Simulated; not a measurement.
# CeSn3, PBE: a self-consistent calculation at fixed positions

Program: an electronic-structure code (development build), plane waves with its own PAW datasets. The cell is a known structure type with other elements put in, at an estimated volume. It was generated, and needn't be a real material.

## Input

Lengths are in Å, energies in eV and positions fractional. Keys for the starting density, mixing and convergence are left out.

```yaml
crystal:
  lattice:
    - [4.66523, 0.0, 0.0]
    - [0.0, 4.66523, 0.0]
    - [0.0, 0.0, 4.66523]
  atoms:
    - { symbol: Ce, position: [0.0, 0.0, 0.0] }
    - { symbol: Sn, position: [0.0, 0.5, 0.5] }
    - { symbol: Sn, position: [0.5, 0.0, 0.5] }
    - { symbol: Sn, position: [0.5, 0.5, 0.0] }
kpoints:
  mp_grid: { grid: [4, 4, 4], shift: [0.5, 0.5, 0.5] }
magnetization:
  spin_polarized: false
scf:
  occupations: { method: gaussian, width: 0.136 }
  lower_state_search: "off"
hamiltonian:
  pseudopotentials: { kind: paw }
  xc: pbe
basis:
  ecutwfc: 420
```

## Result

- Free energy: -24650.3752 eV per cell, -6162.5938 eV per atom (its zero depends on the PAW datasets)
- Energy extrapolated to zero smearing: -24650.3384 eV per cell
- Valence electrons: 54
- k-points at the start of the run: 4
- Spin: not polarised

Electrons near each atom are the smooth valence density's integral over a sphere (radii in Å: Ce 1.40, Sn 1.40). The spheres may overlap, only waves up to 11 Å⁻¹ are summed, and the values aren't ionic charges.

| Atom | Electrons |
|---|---|
| Ce 1 | 9.40 |
| Sn 2 | 12.26 |
| Sn 3 | 12.26 |
| Sn 4 | 12.26 |

Long-wave Fourier components of the smooth valence density, as its integral over the cell times exp(-iG·r), in electrons:

| h k l | d, Å | Re | Im |
|---|---|---|---|
| 0 0 1 | 4.665 | -3.05 | 0.00 |
| 0 1 0 | 4.665 | -3.05 | 0.00 |
| 1 0 0 | 4.665 | -3.05 | 0.00 |
| 0 1 1 | 3.299 | -3.58 | 0.00 |
| 0 1 -1 | 3.299 | -3.58 | 0.00 |
| 1 0 1 | 3.299 | -3.58 | 0.00 |
| 1 0 -1 | 3.299 | -3.58 | 0.00 |
| 1 1 0 | 3.299 | -3.58 | 0.00 |
| 1 -1 0 | 3.299 | -3.58 | 0.00 |
| 1 1 1 | 2.693 | 25.7 | 0.00 |
| 1 1 -1 | 2.693 | 25.7 | 0.00 |
| 1 -1 1 | 2.693 | 25.7 | 0.00 |
| 1 -1 -1 | 2.693 | 25.7 | 0.00 |
| 0 0 2 | 2.333 | 21.5 | 0.00 |

This state isn't known to be the ground state.
